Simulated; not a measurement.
# Co2Ge2Ce2, PBE: a self-consistent calculation at fixed positions

Program: an electronic-structure code (development build), plane waves with its own PAW datasets. The cell is strained, with displaced atoms. It was generated, and needn't be a real material.

## Input

Lengths are in Å, energies in eV and positions fractional. Keys for the starting density, mixing and convergence are left out.

```yaml
crystal:
  lattice:
    - [4.189207, 0.034029, -0.039857]
    - [0.034029, 4.239612, 0.043775]
    - [-0.065616, 0.072066, 6.952089]
  atoms:
    - { symbol: Co, position: [0.999156, 0.004853, 0.998839] }
    - { symbol: Co, position: [0.502659, 0.493902, 0.008135] }
    - { symbol: Ge, position: [0.016213, 0.500692, 0.825223] }
    - { symbol: Ge, position: [0.498348, 0.00945, 0.171359] }
    - { symbol: Ce, position: [0.006872, 0.484759, 0.338485] }
    - { symbol: Ce, position: [0.497004, 0.004687, 0.667384] }
kpoints:
  mp_grid: { grid: [4, 4, 3], shift: [0.0, 0.0, 0.0] }
magnetization:
  spin_polarized: true
scf:
  occupations: { method: fermi_dirac }
hamiltonian:
  pseudopotentials: { kind: paw }
  xc: pbe
basis:
  ecutwfc: 420
```

## Result

- Free energy: -31996.5908 eV per cell, -5332.7651 eV per atom (its zero depends on the PAW datasets)
- Energy extrapolated to zero smearing: -31996.3807 eV per cell
- Valence electrons: 86
- k-points at the start of the run: 26
- Spin: collinear
- Total spin moment of the cell: about -0.8 μB

Electrons near each atom are the smooth valence density's integral over a sphere (radii in Å: Co 1.39, Ge 1.40, Ce 1.40). The spheres may overlap, only waves up to 11 Å⁻¹ are summed, and the values aren't ionic charges. The spin moments are the program's own, from other spheres that don't overlap.

| Atom | Electrons | Spin moment, μB |
|---|---|---|
| Co 1 | 16.78 | 0.70 |
| Co 2 | 16.80 | 0.69 |
| Ge 3 | 13.21 | 0.00 |
| Ge 4 | 13.25 | 0.00 |
| Ce 5 | 9.34 | -0.86 |
| Ce 6 | 9.34 | -0.85 |

Long-wave Fourier components of the smooth valence density, as its integral over the cell times exp(-iG·r), in electrons:

| h k l | d, Å | Re | Im |
|---|---|---|---|
| 0 0 1 | 6.950 | 34.0 | -0.39 |
| 0 1 0 | 4.239 | 0.01 | -2.53 |
| 1 0 0 | 4.188 | -0.06 | -1.40 |
| 0 1 1 | 3.653 | -0.58 | -8.61 |
| 1 0 -1 | 3.618 | -1.16 | -9.42 |
| 0 1 -1 | 3.586 | 1.35 | 7.01 |
| 1 0 1 | 3.557 | 0.36 | 9.38 |
| 0 0 2 | 3.475 | 9.34 | -1.24 |
| 1 1 0 | 3.004 | -3.13 | 1.28 |
| 1 -1 0 | 2.955 | -2.88 | 0.42 |
| 1 1 1 | 2.759 | 18.9 | 0.05 |
| 1 1 -1 | 2.756 | 20.2 | 1.36 |
| 1 -1 -1 | 2.747 | 20.2 | 0.38 |
| 0 1 2 | 2.715 | -0.15 | -20.4 |

This state isn't known to be the ground state. An open f shell has many self-consistent states, and a run often ends in a higher one.
